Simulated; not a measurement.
# SrSn2Ag2, a composed functional: a self-consistent calculation at fixed positions

Program: an electronic-structure code (development build), plane waves with its own PAW datasets. The cell is strained, with displaced atoms. It was generated, and needn't be a real material.

## Input

Lengths are in Å, energies in eV and positions fractional. Keys for the starting density, mixing and convergence are left out.

```yaml
crystal:
  lattice:
    - [-0.006149, 4.6609, -0.014949]
    - [4.620726, -0.006149, -0.005954]
    - [2.314765, 2.346149, -5.803189]
  atoms:
    - { symbol: Sr, position: [0.020014, 0.94415, 0.999844] }
    - { symbol: Sn, position: [0.441907, 0.429791, 0.200475] }
    - { symbol: Sn, position: [0.603811, 0.649414, 0.735706] }
    - { symbol: Ag, position: [0.746689, 0.269882, 0.464059] }
    - { symbol: Ag, position: [0.302837, 0.72792, 0.508431] }
kpoints:
  mp_grid: { grid: [3, 3, 2], shift: [0, 0, 0] }
magnetization:
  spin_polarized: false
scf:
  occupations: { method: cold, width: 0.0357 }
hamiltonian:
  pseudopotentials: { kind: paw }
  xc:
    exchange: pbe
    correlation: pbe
    exx: { coeff: 0.297, omega: 0.143 }
basis:
  ecutwfc: 420
```

## Result

The hybrid ran on the mesh above. Its free energy and density were then corrected to a 4×4×3 mesh, by adding the change that a PBE run showed between the two meshes.

- Free energy: -30795.0769 eV per cell, -6159.0154 eV per atom (its zero depends on the PAW datasets)
- Valence electrons: 76
- k-points at the start of the run: 10
- Spin: not polarised

Electrons near each atom are the smooth valence density's integral over a sphere (radii in Å: Sr 1.40, Sn 1.40, Ag 1.40). The spheres may overlap, only waves up to 11 Å⁻¹ are summed, and the values aren't ionic charges.

| Atom | Electrons |
|---|---|
| Sr 1 | 8.01 |
| Sn 2 | 12.40 |
| Sn 3 | 12.49 |
| Ag 4 | 18.18 |
| Ag 5 | 18.25 |

Long-wave Fourier components of the smooth valence density, as its integral over the cell times exp(-iG·r), in electrons:

| h k l | d, Å | Re | Im |
|---|---|---|---|
| 0 0 1 | 5.793 | -23.0 | -2.37 |
| 1 0 1 | 4.334 | 3.84 | -2.17 |
| 1 0 0 | 4.314 | -17.0 | 2.65 |
| 0 1 1 | 4.296 | -9.23 | 2.96 |
| 0 1 0 | 4.288 | -13.7 | 6.16 |
| 1 -1 0 | 3.286 | -3.66 | 3.66 |
| 1 1 1 | 3.277 | -4.87 | -0.46 |
| 1 0 2 | 2.983 | 5.08 | 2.32 |
| 0 1 2 | 2.967 | 17.6 | 3.72 |
| 1 0 -1 | 2.964 | 11.2 | -2.88 |
| 0 1 -1 | 2.959 | 18.9 | -2.81 |
| 0 0 2 | 2.896 | 13.5 | -1.98 |
| 1 -1 1 | 2.861 | 24.7 | -3.99 |
| 1 1 2 | 2.860 | 25.0 | 1.48 |

This state isn't known to be the ground state.
